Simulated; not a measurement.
# Mg2Sb2Ba, PBE: a self-consistent calculation at fixed positions

Program: an electronic-structure code (development build), plane waves with its own PAW datasets. The cell matches entry 7221202 of the Crystallography Open Database, at 1.043 times its volume per atom.

## Input

Lengths are in Å, energies in eV and positions fractional. Keys for the starting density, mixing and convergence are left out.

```yaml
crystal:
  lattice:
    - [2.418564, 4.189074, 0.0]
    - [-2.418564, 4.189074, 0.0]
    - [0.0, 0.0, 8.213991]
  atoms:
    - { symbol: Mg, position: [0.3333, 0.3334, 0.6247] }
    - { symbol: Mg, position: [0.6667, 0.6666, 0.3753] }
    - { symbol: Sb, position: [0.3333, 0.3334, 0.268] }
    - { symbol: Sb, position: [0.6667, 0.6666, 0.732] }
    - { symbol: Ba, position: [0.0, 0.0, 0.0] }
kpoints:
  mp_grid: { grid: [4, 4, 3], shift: [0.0, 0.0, 0.5] }
magnetization:
  spin_polarized: false
scf:
  occupations: { method: fermi_dirac }
  lower_state_search: "off"
hamiltonian:
  pseudopotentials: { kind: paw }
  xc: pbe
basis:
  ecutwfc: 420
```

## Result

- Free energy: -22770.0234 eV per cell, -4554.0047 eV per atom (its zero depends on the PAW datasets)
- Energy extrapolated to zero smearing: -22770.0226 eV per cell
- Valence electrons: 60
- k-points at the start of the run: 17
- Spin: not polarised

Electrons near each atom are the smooth valence density's integral over a sphere (radii in Å: Mg 1.40, Sb 1.40, Ba 1.40). The spheres may overlap, only waves up to 11 Å⁻¹ are summed, and the values aren't ionic charges.

| Atom | Electrons |
|---|---|
| Mg 1 | 8.83 |
| Mg 2 | 8.83 |
| Sb 3 | 13.23 |
| Sb 4 | 13.23 |
| Ba 5 | 7.35 |

Long-wave Fourier components of the smooth valence density, as its integral over the cell times exp(-iG·r), in electrons:

| h k l | d, Å | Re | Im |
|---|---|---|---|
| 0 0 1 | 8.214 | -8.00 | 0.00 |
| 0 1 0 | 4.189 | -13.9 | 0.00 |
| 1 0 0 | 4.189 | -13.8 | 0.00 |
| 1 1 0 | 4.189 | -13.8 | 0.00 |
| 0 0 2 | 4.107 | -16.4 | 0.00 |
| 0 1 1 | 3.732 | 2.71 | 0.00 |
| 0 1 -1 | 3.732 | 20.1 | 0.00 |
| 1 0 1 | 3.732 | 2.69 | 0.00 |
| 1 0 -1 | 3.732 | 20.1 | 0.00 |
| 1 1 1 | 3.732 | 20.1 | 0.00 |
| 1 1 -1 | 3.732 | 2.69 | 0.00 |
| 0 1 2 | 2.933 | 3.03 | 0.00 |
| 0 1 -2 | 2.933 | 20.5 | 0.00 |
| 1 0 2 | 2.933 | 3.01 | 0.00 |

This state isn't known to be the ground state.
